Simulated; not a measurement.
# Se2U2, PBE +U: a self-consistent calculation at fixed positions

Program: an electronic-structure code (development build), plane waves with its own PAW datasets. The cell matches entry 2300551 of the Crystallography Open Database, at 1.047 times its volume per atom.

## Input

Lengths are in Å, energies in eV and positions fractional. Keys for the starting density, mixing and convergence are left out.

```yaml
crystal:
  lattice:
    - [0.0, 2.92293729, 2.92293729]
    - [2.92293729, 0.0, 2.92293729]
    - [5.84587458, 5.84587458, 0.0]
  atoms:
    - { symbol: Se, position: [0.0, 0.0, 0.0], spin: 0.0 }
    - { symbol: Se, position: [0.0, 0.0, 0.5], spin: 0.0 }
    - { symbol: U, position: [0.5, 0.5, 0.25], spin: 2.0 }
    - { symbol: U, position: [0.5, 0.5, 0.75], spin: -2.0 }
kpoints:
  mp_grid: { grid: [5, 5, 3], shift: [0.0, 0.0, 0.0] }
magnetization:
  spin_polarized: true
scf:
  occupations: { method: methfessel_paxton, width: 0.0687 }
hamiltonian:
  pseudopotentials: { kind: paw }
  xc: pbe
  hubbard: { projectors: atomic, sites: [{ species: U, l: f, u_eff: 6.45 }] }
basis:
  ecutwfc: 420
```

## Result

- Free energy: -39119.3897 eV per cell, -9779.8474 eV per atom (its zero depends on the PAW datasets)
- Energy extrapolated to zero smearing: -39119.3895 eV per cell
- Valence electrons: 60
- k-points at the start of the run: 24
- Spin: collinear
- Total spin moment of the cell: about 0.0 μB

Electrons near each atom are the smooth valence density's integral over a sphere (radii in Å: Se 1.40, U 1.40). The spheres may overlap, only waves up to 11 Å⁻¹ are summed, and the values aren't ionic charges. The spin moments are the program's own, from other spheres that don't overlap.

| Atom | Electrons | Spin moment, μB |
|---|---|---|
| Se 1 | 15.34 | 0.00 |
| Se 2 | 15.34 | 0.00 |
| U 3 | 11.03 | 2.76 |
| U 4 | 11.03 | -2.76 |

Long-wave Fourier components of the smooth valence density, as the integral over the cell of the density times exp(-iG·r), in electrons:

| h k l | d, Å | Re | Im |
|---|---|---|---|
| 0 0 2 | 3.375 | 10.2 | 0.00 |
| 0 1 0 | 3.375 | 10.2 | 0.00 |
| 1 0 0 | 3.375 | 10.2 | 0.00 |
| 1 1 2 | 3.375 | 10.2 | 0.00 |
| 0 1 2 | 2.923 | 32.2 | 0.00 |
| 1 0 2 | 2.923 | 32.2 | 0.00 |
| 1 1 0 | 2.923 | 32.2 | 0.00 |
| 0 1 -2 | 2.067 | 20.9 | 0.00 |
| 1 0 -2 | 2.067 | 20.9 | 0.00 |
| 1 1 4 | 2.067 | 20.9 | 0.00 |
| 1 2 2 | 2.067 | 20.9 | 0.00 |
| 1 -1 0 | 2.067 | 20.9 | 0.00 |
| 2 1 2 | 2.067 | 20.9 | 0.00 |
| 0 1 4 | 1.763 | 10.8 | 0.00 |

This state isn't known to be the ground state. An open f shell has many self-consistent states, and a run often ends in a higher one.
